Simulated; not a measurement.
# F6CuRb2K, r2SCAN +U: a self-consistent calculation at fixed positions

Program: an electronic-structure code (development build), plane waves with its own PAW datasets. The cell is a known structure type with other elements put in, at an estimated volume. It was generated, and needn't be a real material.

## Input

Lengths are in Å, energies in eV and positions fractional. Keys for the starting density, mixing and convergence are left out.

```yaml
crystal:
  lattice:
    - [0.0, 4.445827, 4.445827]
    - [4.445827, 0.0, 4.445827]
    - [4.445827, 4.445827, 0.0]
  atoms:
    - { symbol: F, position: [0.7807, 0.2193, 0.2193] }
    - { symbol: F, position: [0.2193, 0.7807, 0.2193] }
    - { symbol: F, position: [0.2193, 0.7807, 0.7807] }
    - { symbol: F, position: [0.7807, 0.2193, 0.7807] }
    - { symbol: F, position: [0.2193, 0.2193, 0.7807] }
    - { symbol: F, position: [0.7807, 0.7807, 0.2193] }
    - { symbol: Cu, position: [0.0, 0.0, 0.0] }
    - { symbol: Rb, position: [0.25, 0.25, 0.25] }
    - { symbol: Rb, position: [0.75, 0.75, 0.75] }
    - { symbol: K, position: [0.5, 0.5, 0.5] }
kpoints:
  mp_grid: { grid: [4, 4, 4], shift: [0.0, 0.0, 0.0] }
magnetization:
  spin_polarized: true
scf:
  occupations: { method: fermi_dirac, width: 0.0206 }
hamiltonian:
  pseudopotentials: { kind: paw }
  xc: r2scan
  hubbard:
    projectors: all-electron-ortho-atomic
    sites: [{ species: Cu, l: d, u_eff: 3.23 }]
    double_counting: amf
basis:
  ecutwfc: 500
```

## Result

- Free energy: -19597.1341 eV per cell, -1959.7134 eV per atom (its zero depends on the PAW datasets)
- Energy extrapolated to zero smearing: -19597.1341 eV per cell
- Valence electrons: 88
- k-points at the start of the run: 8
- Spin: collinear
- Total spin moment of the cell: about 2.0 μB

Electrons near each atom are the smooth valence density's integral over a sphere (radii in Å: F 0.96, Cu 1.40, Rb 1.40, K 1.40). The spheres may overlap, only waves up to 11 Å⁻¹ are summed, and the values aren't ionic charges. The spin moments are the program's own, from other spheres that don't overlap.

| Atom | Electrons | Spin moment, μB |
|---|---|---|
| F 1 | 6.71 | 0.12 |
| F 2 | 6.71 | 0.12 |
| F 3 | 6.71 | 0.12 |
| F 4 | 6.71 | 0.12 |
| F 5 | 6.71 | 0.12 |
| F 6 | 6.71 | 0.12 |
| Cu 7 | 18.90 | 1.30 |
| Rb 8 | 7.43 | 0.00 |
| Rb 9 | 7.43 | 0.00 |
| K 10 | 7.94 | 0.01 |

Eigenvalues of the Hubbard occupation matrices (spin up; spin down):

- Cu 7 3d: 0.99 0.99 0.99 0.99 0.99; 0.38 0.38 0.99 0.99 0.99

Long-wave Fourier components of the smooth valence density, as its integral over the cell times exp(-iG·r), in electrons:

| h k l | d, Å | Re | Im |
|---|---|---|---|
| 0 0 1 | 5.134 | 17.2 | 0.00 |
| 0 1 0 | 5.134 | 17.2 | 0.00 |
| 1 0 0 | 5.134 | 17.2 | 0.00 |
| 1 1 1 | 5.134 | 17.2 | 0.00 |
| 0 1 1 | 4.446 | 24.4 | 0.00 |
| 1 0 1 | 4.446 | 24.4 | 0.00 |
| 1 1 0 | 4.446 | 24.4 | 0.00 |
| 0 1 -1 | 3.144 | 18.8 | 0.00 |
| 1 0 -1 | 3.144 | 18.8 | 0.00 |
| 1 1 2 | 3.144 | 18.8 | 0.00 |
| 1 2 1 | 3.144 | 18.8 | 0.00 |
| 1 -1 0 | 3.144 | 18.8 | 0.00 |
| 2 1 1 | 3.144 | 18.8 | 0.00 |
| 0 1 2 | 2.681 | 7.18 | 0.00 |

This state isn't known to be the ground state.
